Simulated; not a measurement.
# As2Li2O6, r2SCAN: a self-consistent calculation at fixed positions

Program: an electronic-structure code (development build), plane waves with its own PAW datasets. The cell is disordered. It was generated, and needn't be a real material.

## Input

Lengths are in Å, energies in eV and positions fractional. Keys for the starting density, mixing and convergence are left out.

```yaml
crystal:
  lattice:
    - [4.217344, 0.513645, -0.44769]
    - [-0.046088, 4.42918, -0.660275]
    - [-0.069056, 0.169584, 5.109998]
  atoms:
    - { symbol: As, position: [0.129957, 0.252488, 0.19899] }
    - { symbol: As, position: [0.59281, 0.888256, 0.785391] }
    - { symbol: Li, position: [0.65315, 0.349703, 0.559739] }
    - { symbol: Li, position: [0.580417, 0.460482, 0.062879] }
    - { symbol: O, position: [0.963209, 0.722386, 0.205621] }
    - { symbol: O, position: [0.218306, 0.631975, 0.486523] }
    - { symbol: O, position: [0.205903, 0.814826, 0.986091] }
    - { symbol: O, position: [0.023855, 0.990267, 0.472019] }
    - { symbol: O, position: [0.440464, 0.911495, 0.377352] }
    - { symbol: O, position: [0.017096, 0.094776, 0.802078] }
kpoints:
  mp_grid: { grid: [4, 4, 4], shift: [0.5, 0.5, 0.0] }
magnetization:
  spin_polarized: false
scf:
  occupations: { method: fermi_dirac }
  lower_state_search: "off"
hamiltonian:
  pseudopotentials: { kind: paw }
  xc: r2scan
basis:
  ecutwfc: 500
```

## Result

- Free energy: -13526.2856 eV per cell, -1352.6286 eV per atom (its zero depends on the PAW datasets)
- Energy extrapolated to zero smearing: -13526.2009 eV per cell
- Valence electrons: 72
- k-points at the start of the run: 32
- Spin: not polarised

Electrons near each atom are the smooth valence density's integral over a sphere (radii in Å: As 1.40, Li 1.40, O 0.95). The spheres may overlap, only waves up to 11 Å⁻¹ are summed, and the values aren't ionic charges.

| Atom | Electrons |
|---|---|
| As 1 | 14.33 |
| As 2 | 14.03 |
| Li 3 | 3.10 |
| Li 4 | 3.13 |
| O 5 | 5.55 |
| O 6 | 5.57 |
| O 7 | 5.59 |
| O 8 | 5.58 |
| O 9 | 5.56 |
| O 10 | 5.61 |

Long-wave Fourier components of the smooth valence density, as the integral over the cell of the density times exp(-iG·r), in electrons:

| h k l | d, Å | Re | Im |
|---|---|---|---|
| 0 0 1 | 5.054 | 0.87 | -4.37 |
| 0 1 0 | 4.421 | 16.9 | 7.14 |
| 1 0 0 | 4.217 | 7.52 | -11.0 |
| 0 1 -1 | 3.509 | 7.76 | -11.4 |
| 1 0 -1 | 3.412 | 14.7 | 13.4 |
| 1 1 0 | 3.239 | -3.92 | -8.42 |
| 0 1 1 | 3.171 | -7.98 | 7.70 |
| 1 0 1 | 3.088 | -11.0 | -12.0 |
| 1 1 -1 | 2.938 | -3.45 | -7.06 |
| 1 -1 0 | 2.893 | 1.90 | 10.6 |
| 1 1 1 | 2.556 | -5.13 | -0.41 |
| 0 0 2 | 2.527 | -7.77 | 2.96 |
| 1 -1 -1 | 2.514 | 10.3 | 3.65 |
| 1 -1 1 | 2.507 | -3.17 | -4.58 |

This state isn't known to be the ground state.
